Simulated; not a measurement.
# Tb2Te2Co2, PBE: a self-consistent calculation at fixed positions

Program: an electronic-structure code (development build), plane waves with its own PAW datasets. The cell is a known structure type with other elements put in, then strained and with its atoms displaced. It was generated, and needn't be a real material.

## Input

Lengths are in Å, energies in eV and positions fractional. Keys for the starting density, mixing and convergence are left out.

```yaml
crystal:
  lattice:
    - [5.607219, -0.003301, -0.053162]
    - [-0.003181, 5.474974, 0.05416]
    - [-0.089663, 0.094804, 9.902577]
  atoms:
    - { symbol: Tb, position: [0.010976, 0.99693, 0.564062] }
    - { symbol: Tb, position: [0.50201, 0.495319, 0.44638] }
    - { symbol: Te, position: [0.017877, 0.003665, 0.003596] }
    - { symbol: Te, position: [0.447861, 0.520412, 0.990681] }
    - { symbol: Co, position: [0.03415, 0.50629, 0.288708] }
    - { symbol: Co, position: [0.504074, 0.982753, 0.737622] }
kpoints:
  mp_grid: { grid: [3, 4, 2], shift: [0.0, 0.5, 0.0] }
magnetization:
  spin_polarized: false
scf:
  occupations: { method: fermi_dirac }
  lower_state_search: "off"
hamiltonian:
  pseudopotentials: { kind: paw }
  xc: pbe
basis:
  ecutwfc: 420
```

## Result

- Free energy: -44080.9863 eV per cell, -7346.8311 eV per atom (its zero depends on the PAW datasets)
- Energy extrapolated to zero smearing: -44079.8036 eV per cell
- Valence electrons: 104
- k-points at the start of the run: 12
- Spin: not polarised

Electrons near each atom are the smooth valence density's integral over a sphere (radii in Å: Tb 1.40, Te 1.40, Co 1.39). The spheres may overlap, only waves up to 11 Å⁻¹ are summed, and the values aren't ionic charges.

| Atom | Electrons |
|---|---|
| Tb 1 | 16.69 |
| Tb 2 | 16.70 |
| Te 3 | 13.79 |
| Te 4 | 13.79 |
| Co 5 | 15.91 |
| Co 6 | 15.86 |

Long-wave Fourier components of the smooth valence density, as its integral over the cell times exp(-iG·r), in electrons:

| h k l | d, Å | Re | Im |
|---|---|---|---|
| 0 0 1 | 9.900 | -8.23 | 2.07 |
| 1 0 0 | 5.606 | 0.26 | -9.65 |
| 0 1 0 | 5.474 | 0.03 | 3.51 |
| 0 0 2 | 4.950 | 19.9 | 4.15 |
| 1 0 -1 | 4.918 | 1.47 | 15.4 |
| 1 0 1 | 4.840 | -4.19 | -23.2 |
| 0 1 1 | 4.830 | 1.53 | 40.4 |
| 0 1 -1 | 4.752 | 4.31 | -37.8 |
| 1 -1 0 | 3.919 | 21.1 | 6.57 |
| 1 1 0 | 3.915 | 22.1 | 2.64 |
| 1 0 -2 | 3.745 | 0.03 | 7.77 |
| 0 1 2 | 3.708 | -2.20 | -29.7 |
| 1 -1 -1 | 3.678 | 0.00 | 4.00 |
| 1 0 2 | 3.677 | 2.21 | -13.5 |

This state isn't known to be the ground state.
